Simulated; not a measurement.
# F6Be3, r2SCAN: a self-consistent calculation at fixed positions

Program: an electronic-structure code (development build), plane waves with its own PAW datasets. The cell is strained, with displaced atoms. It was generated, and needn't be a real material.

## Input

Lengths are in Å, energies in eV and positions fractional. Keys for the starting density, mixing and convergence are left out.

```yaml
crystal:
  lattice:
    - [2.532605, 4.381287, -0.078317]
    - [-2.252562, 4.219604, -0.077561]
    - [-0.000827, -0.098514, 5.278111]
  atoms:
    - { symbol: F, position: [0.430614, 0.841017, 0.210457] }
    - { symbol: F, position: [0.721416, 0.423498, 0.541059] }
    - { symbol: F, position: [0.858036, 0.732426, 0.875523] }
    - { symbol: F, position: [0.259698, 0.149409, 0.792697] }
    - { symbol: F, position: [0.135682, 0.609441, 0.453142] }
    - { symbol: F, position: [0.577453, 0.257252, 0.109823] }
    - { symbol: Be, position: [0.447996, 0.554571, 0.348266] }
    - { symbol: Be, position: [0.978491, 0.471391, 0.688408] }
    - { symbol: Be, position: [0.546028, 0.017335, 0.00652] }
kpoints:
  mp_grid: { grid: [4, 5, 4], shift: [0.5, 0.0, 0.5] }
magnetization:
  spin_polarized: false
scf:
  occupations: { method: fermi_dirac }
  lower_state_search: "off"
hamiltonian:
  pseudopotentials: { kind: paw }
  xc: r2scan
basis:
  ecutwfc: 500
```

## Result

- Free energy: -5151.6096 eV per cell, -572.4011 eV per atom (its zero depends on the PAW datasets)
- Energy extrapolated to zero smearing: -5151.6096 eV per cell
- Valence electrons: 48
- k-points at the start of the run: 40
- Spin: not polarised

Electrons near each atom are the smooth valence density's integral over a sphere (radii in Å: F 0.96, Be 1.31). The spheres may overlap, only waves up to 11 Å⁻¹ are summed, and the values aren't ionic charges.

| Atom | Electrons |
|---|---|
| F 1 | 6.83 |
| F 2 | 6.84 |
| F 3 | 6.88 |
| F 4 | 6.83 |
| F 5 | 6.79 |
| F 6 | 6.89 |
| Be 7 | 5.03 |
| Be 8 | 5.28 |
| Be 9 | 5.91 |

Long-wave Fourier components of the smooth valence density, as its integral over the cell times exp(-iG·r), in electrons:

| h k l | d, Å | Re | Im |
|---|---|---|---|
| 0 0 1 | 5.276 | 0.47 | 0.24 |
| 1 0 0 | 4.297 | -5.42 | 0.39 |
| 1 1 0 | 4.291 | -5.30 | 0.55 |
| 0 1 0 | 4.061 | -4.91 | 1.30 |
| 1 1 -1 | 3.390 | -8.06 | 12.2 |
| 1 0 -1 | 3.360 | -4.69 | -8.11 |
| 1 0 1 | 3.304 | -6.94 | 12.1 |
| 1 1 1 | 3.271 | -5.09 | -6.11 |
| 0 1 -1 | 3.248 | 7.69 | -1.35 |
| 0 1 1 | 3.189 | 14.4 | -1.61 |
| 0 0 2 | 2.638 | 0.78 | 0.64 |
| 2 1 0 | 2.529 | -6.09 | 11.6 |
| 1 -1 0 | 2.389 | -5.31 | -11.8 |
| 1 2 0 | 2.386 | -6.21 | -9.70 |

This state isn't known to be the ground state.
